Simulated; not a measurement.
# SbBa2N6Nd, PBE: a self-consistent calculation at fixed positions

Program: an electronic-structure code (development build), plane waves with its own PAW datasets. The cell is a known structure type with other elements put in, then strained and with its atoms displaced. It was generated, and needn't be a real material.

## Input

Lengths are in Å, energies in eV and positions fractional. Keys for the starting density, mixing and convergence are left out.

```yaml
crystal:
  lattice:
    - [-0.002785, 4.309815, 4.411866]
    - [4.422161, 0.004884, 4.404197]
    - [4.436411, 4.316397, -0.009366]
  atoms:
    - { symbol: Sb, position: [0.009824, 0.9768, 0.978066] }
    - { symbol: Ba, position: [0.245745, 0.195923, 0.293767] }
    - { symbol: Ba, position: [0.741904, 0.746642, 0.75083] }
    - { symbol: "N", position: [0.754946, 0.261959, 0.215002] }
    - { symbol: "N", position: [0.193922, 0.75692, 0.300754] }
    - { symbol: "N", position: [0.231434, 0.745495, 0.783168] }
    - { symbol: "N", position: [0.795213, 0.198305, 0.790764] }
    - { symbol: "N", position: [0.242916, 0.216754, 0.780003] }
    - { symbol: "N", position: [0.749717, 0.751368, 0.224163] }
    - { symbol: Nd, position: [0.512612, 0.488975, 0.50741] }
kpoints:
  mp_grid: { grid: [4, 4, 4], shift: [0.5, 0.0, 0.0] }
magnetization:
  spin_polarized: false
scf:
  occupations: { method: fermi_dirac }
  lower_state_search: "off"
hamiltonian:
  pseudopotentials: { kind: paw }
  xc: pbe
basis:
  ecutwfc: 420
```

## Result

- Free energy: -28014.6802 eV per cell, -2801.4680 eV per atom (its zero depends on the PAW datasets)
- Energy extrapolated to zero smearing: -28014.5208 eV per cell
- Valence electrons: 79
- k-points at the start of the run: 32
- Spin: not polarised

Electrons near each atom are the smooth valence density's integral over a sphere (radii in Å: Sb 1.40, Ba 1.40, N 1.02, Nd 1.40). The spheres may overlap, only waves up to 11 Å⁻¹ are summed, and the values aren't ionic charges.

| Atom | Electrons |
|---|---|
| Sb 1 | 14.24 |
| Ba 2 | 7.37 |
| Ba 3 | 7.37 |
| N 4 | 4.54 |
| N 5 | 4.59 |
| N 6 | 4.82 |
| N 7 | 4.97 |
| N 8 | 4.62 |
| N 9 | 4.67 |
| Nd 10 | 11.78 |

Long-wave Fourier components of the smooth valence density, as its integral over the cell times exp(-iG·r), in electrons:

| h k l | d, Å | Re | Im |
|---|---|---|---|
| 0 0 1 | 5.073 | 2.93 | 2.48 |
| 1 0 0 | 5.063 | 5.07 | 0.19 |
| 1 1 1 | 5.059 | 2.41 | 3.12 |
| 0 1 0 | 5.052 | 5.61 | 1.74 |
| 0 1 1 | 4.431 | 16.9 | 2.56 |
| 1 1 0 | 4.413 | 17.8 | -1.07 |
| 1 0 1 | 4.311 | 18.0 | 3.38 |
| 1 0 -1 | 3.133 | 15.5 | 0.83 |
| 1 2 1 | 3.121 | 15.4 | 3.91 |
| 1 1 2 | 3.094 | 15.9 | 5.29 |
| 1 -1 0 | 3.086 | 16.2 | -4.16 |
| 0 1 -1 | 3.084 | 15.9 | -0.85 |
| 2 1 1 | 3.083 | 16.3 | 1.43 |
| 0 1 2 | 2.669 | 0.21 | 4.07 |

This state isn't known to be the ground state.
